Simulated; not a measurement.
# CaLi5Sn4, a composed functional: a self-consistent calculation at fixed positions

Program: an electronic-structure code (development build), plane waves with its own PAW datasets. The cell is a crystal's, with a point defect. It was generated, and needn't be a real material.

## Input

Lengths are in Å, energies in eV and positions fractional. Keys for the starting density, mixing and convergence are left out.

```yaml
crystal:
  lattice:
    - [4.841549, -0.027639, 0.000351]
    - [-2.44471, 4.189253, -0.009082]
    - [-2.427965, 1.382544, 10.819123]
  atoms:
    - { symbol: Ca, position: [0.50662, 0.491709, 0.500176] }
    - { symbol: Li, position: [0.602671, 0.413195, 0.767516] }
    - { symbol: Li, position: [0.943548, 0.066517, 0.807988] }
    - { symbol: Sn, position: [0.763839, 0.228538, 0.301296] }
    - { symbol: Sn, position: [0.700611, 0.332073, 0.031688] }
    - { symbol: Li, position: [0.826319, 0.150363, 0.564084] }
    - { symbol: Sn, position: [0.209949, 0.755282, 0.662265] }
    - { symbol: Li, position: [0.10524, 0.942022, 0.189476] }
    - { symbol: Sn, position: [0.317446, 0.689598, 0.944331] }
    - { symbol: Li, position: [0.123285, 0.846811, 0.424758] }
kpoints:
  mp_grid: { grid: [4, 4, 2], shift: [0.5, 0.5, 0.5] }
magnetization:
  spin_polarized: false
scf:
  occupations: { method: fermi_dirac, width: 0.0457 }
  lower_state_search: "off"
hamiltonian:
  pseudopotentials: { kind: paw }
  xc: { exchange: { rpbe: 0.14, rpw86: 0.86 }, correlation: pbesol }
basis:
  ecutwfc: 420
```

## Result

- Free energy: -27180.2897 eV per cell, -2718.0290 eV per atom (its zero depends on the PAW datasets)
- Energy extrapolated to zero smearing: -27180.2709 eV per cell
- Valence electrons: 81
- k-points at the start of the run: 16
- Spin: not polarised

Electrons near each atom are the smooth valence density's integral over a sphere (radii in Å: Ca 1.40, Li 1.40, Sn 1.40). The spheres may overlap, only waves up to 11 Å⁻¹ are summed, and the values aren't ionic charges.

| Atom | Electrons |
|---|---|
| Ca 1 | 8.53 |
| Li 2 | 2.66 |
| Li 3 | 2.53 |
| Sn 4 | 12.29 |
| Sn 5 | 12.31 |
| Li 6 | 2.79 |
| Sn 7 | 12.39 |
| Li 8 | 2.49 |
| Sn 9 | 12.29 |
| Li 10 | 2.85 |

Long-wave Fourier components of the smooth valence density, as its integral over the cell times exp(-iG·r), in electrons:

| h k l | d, Å | Re | Im |
|---|---|---|---|
| 0 0 1 | 10.822 | 2.11 | 3.25 |
| 0 0 2 | 5.411 | 10.0 | 0.29 |
| 1 -1 -1 | 4.173 | -7.60 | -0.23 |
| 0 1 0 | 4.143 | -9.48 | -0.84 |
| 1 0 0 | 4.133 | -6.31 | 2.10 |
| 1 -1 0 | 4.077 | -24.7 | -3.99 |
| 0 1 1 | 4.039 | -22.2 | -4.95 |
| 1 0 -1 | 4.039 | -21.2 | 3.16 |
| 1 -1 -2 | 3.733 | 13.3 | -1.82 |
| 0 1 -1 | 3.719 | 15.0 | 1.48 |
| 1 0 1 | 3.704 | 14.6 | 0.70 |
| 0 0 3 | 3.607 | 18.2 | 7.05 |
| 1 -1 1 | 3.536 | -11.0 | 1.62 |
| 1 0 -2 | 3.511 | -9.08 | 0.80 |

This state isn't known to be the ground state.
